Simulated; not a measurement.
# Eu2Se8K2P2, PBE: a self-consistent calculation at fixed positions

Program: an electronic-structure code (development build), plane waves with its own PAW datasets. The cell is strained, with displaced atoms. It was generated, and needn't be a real material.

## Input

Lengths are in Å, energies in eV and positions fractional. Keys for the starting density, mixing and convergence are left out.

```yaml
crystal:
  lattice:
    - [6.820046, 0.0089, 0.002299]
    - [0.009037, 6.92117, -0.009278]
    - [-2.732426, -0.015069, 8.573141]
  atoms:
    - { symbol: Eu, position: [0.721548, 0.247572, 0.541102] }
    - { symbol: Eu, position: [0.261317, 0.754974, 0.454075] }
    - { symbol: Se, position: [0.10107, 0.255374, 0.852741] }
    - { symbol: Se, position: [0.914799, 0.738679, 0.156376] }
    - { symbol: Se, position: [0.124993, 0.24598, 0.44554] }
    - { symbol: Se, position: [0.878318, 0.746015, 0.554267] }
    - { symbol: Se, position: [0.489677, 0.001924, 0.251815] }
    - { symbol: Se, position: [0.516124, 0.508299, 0.751585] }
    - { symbol: Se, position: [0.50293, 0.998599, 0.744762] }
    - { symbol: Se, position: [0.492128, 0.505516, 0.251283] }
    - { symbol: K, position: [0.784629, 0.246513, 0.071352] }
    - { symbol: K, position: [0.230716, 0.74943, 0.92446] }
    - { symbol: P, position: [0.310535, 0.250035, 0.696995] }
    - { symbol: P, position: [0.699561, 0.758061, 0.303503] }
kpoints:
  mp_grid: { grid: [3, 3, 2], shift: [0.5, 0.5, 0.0] }
magnetization:
  spin_polarized: false
scf:
  occupations: { method: fermi_dirac }
  lower_state_search: "off"
hamiltonian:
  pseudopotentials: { kind: paw }
  xc: pbe
basis:
  ecutwfc: 420
```

## Result

- Free energy: -65872.3570 eV per cell, -4705.1684 eV per atom (its zero depends on the PAW datasets)
- Energy extrapolated to zero smearing: -65871.4227 eV per cell
- Valence electrons: 190
- k-points at the start of the run: 10
- Spin: not polarised

Electrons near each atom are the smooth valence density's integral over a sphere (radii in Å: Eu 1.40, Se 1.40, K 1.40, P 1.39). The spheres may overlap, only waves up to 11 Å⁻¹ are summed, and the values aren't ionic charges.

| Atom | Electrons |
|---|---|
| Eu 1 | 14.68 |
| Eu 2 | 14.69 |
| Se 3 | 15.05 |
| Se 4 | 15.09 |
| Se 5 | 15.09 |
| Se 6 | 15.11 |
| Se 7 | 15.15 |
| Se 8 | 15.10 |
| Se 9 | 15.19 |
| Se 10 | 15.12 |
| K 11 | 7.81 |
| K 12 | 7.83 |
| P 13 | 5.08 |
| P 14 | 5.11 |

Long-wave Fourier components of the smooth valence density, as its integral over the cell times exp(-iG·r), in electrons:

| h k l | d, Å | Re | Im |
|---|---|---|---|
| 0 0 1 | 8.574 | -29.8 | -0.78 |
| 0 1 0 | 6.921 | -0.52 | 1.19 |
| 1 0 0 | 6.499 | -16.8 | -1.61 |
| 1 0 -1 | 6.155 | -6.95 | 0.95 |
| 0 1 -1 | 5.393 | -22.7 | -0.59 |
| 0 1 1 | 5.378 | 18.6 | -0.75 |
| 1 1 0 | 4.742 | -2.07 | -1.19 |
| 1 -1 0 | 4.734 | -0.58 | -2.65 |
| 1 1 -1 | 4.608 | -10.5 | -0.98 |
| 1 -1 -1 | 4.591 | 9.96 | 1.87 |
| 1 0 1 | 4.556 | 8.24 | -2.39 |
| 0 0 2 | 4.287 | -16.2 | 1.32 |
| 1 0 -2 | 4.214 | 14.7 | -0.23 |
| 1 -1 1 | 3.806 | -6.49 | 3.58 |

This state isn't known to be the ground state.
